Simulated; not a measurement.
# Ni2S2Tl, PBE0: a self-consistent calculation at fixed positions

Program: an electronic-structure code (development build), plane waves with its own PAW datasets. The cell is a crystal's, with a point defect. It was generated, and needn't be a real material.

## Input

Lengths are in Å, energies in eV and positions fractional. Keys for the starting density, mixing and convergence are left out.

```yaml
crystal:
  lattice:
    - [0.002272, 3.74898, -0.01052]
    - [3.738597, 0.002272, -0.014248]
    - [1.895145, 1.893872, -6.550001]
  atoms:
    - { symbol: Ni, position: [0.757556, 0.287421, 0.488955] }
    - { symbol: Ni, position: [0.261471, 0.760401, 0.524638] }
    - { symbol: S, position: [0.368549, 0.320341, 0.284671] }
    - { symbol: Tl, position: [0.659757, 0.621479, 0.726819] }
    - { symbol: S, position: [0.996643, 0.984862, 0.001318] }
kpoints:
  mp_grid: { grid: [3, 3, 2], shift: [0, 0, 0] }
magnetization:
  spin_polarized: false
scf:
  occupations: { method: fermi_dirac }
hamiltonian:
  pseudopotentials: { kind: paw }
  xc: pbe0
basis:
  ecutwfc: 420
```

## Result

The hybrid ran on the mesh above. Its free energy and density were then corrected to a 5×5×3 mesh, by adding the change that a PBE run showed between the two meshes.

- Free energy: -24922.1142 eV per cell, -4984.4228 eV per atom (its zero depends on the PAW datasets)
- Valence electrons: 61
- k-points at the start of the run: 10
- Spin: not polarised

Electrons near each atom are the smooth valence density's integral over a sphere (radii in Å: Ni 1.38, S 1.32, Tl 1.40). The spheres may overlap, only waves up to 11 Å⁻¹ are summed, and the values aren't ionic charges.

| Atom | Electrons |
|---|---|
| Ni 1 | 17.95 |
| Ni 2 | 18.05 |
| S 3 | 5.18 |
| Tl 4 | 11.55 |
| S 5 | 4.94 |

Long-wave Fourier components of the smooth valence density, as its integral over the cell times exp(-iG·r), in electrons:

| h k l | d, Å | Re | Im |
|---|---|---|---|
| 0 0 1 | 6.537 | -31.0 | 7.47 |
| 1 0 1 | 3.609 | -0.99 | -2.95 |
| 0 1 1 | 3.602 | -4.71 | -4.17 |
| 1 0 0 | 3.598 | -3.56 | 4.53 |
| 0 1 0 | 3.587 | -6.34 | 3.34 |
| 0 0 2 | 3.269 | 20.8 | -3.43 |
| 1 0 2 | 2.850 | 3.18 | -2.39 |
| 0 1 2 | 2.848 | 13.5 | -2.05 |
| 1 0 -1 | 2.834 | 7.53 | 1.55 |
| 0 1 -1 | 2.827 | 14.7 | 3.05 |
| 1 1 1 | 2.649 | -14.9 | 6.66 |
| 1 -1 0 | 2.646 | -15.8 | -4.48 |
| 1 1 2 | 2.463 | 24.1 | -3.18 |
| 1 -1 -1 | 2.454 | 23.8 | -0.17 |

This state isn't known to be the ground state.
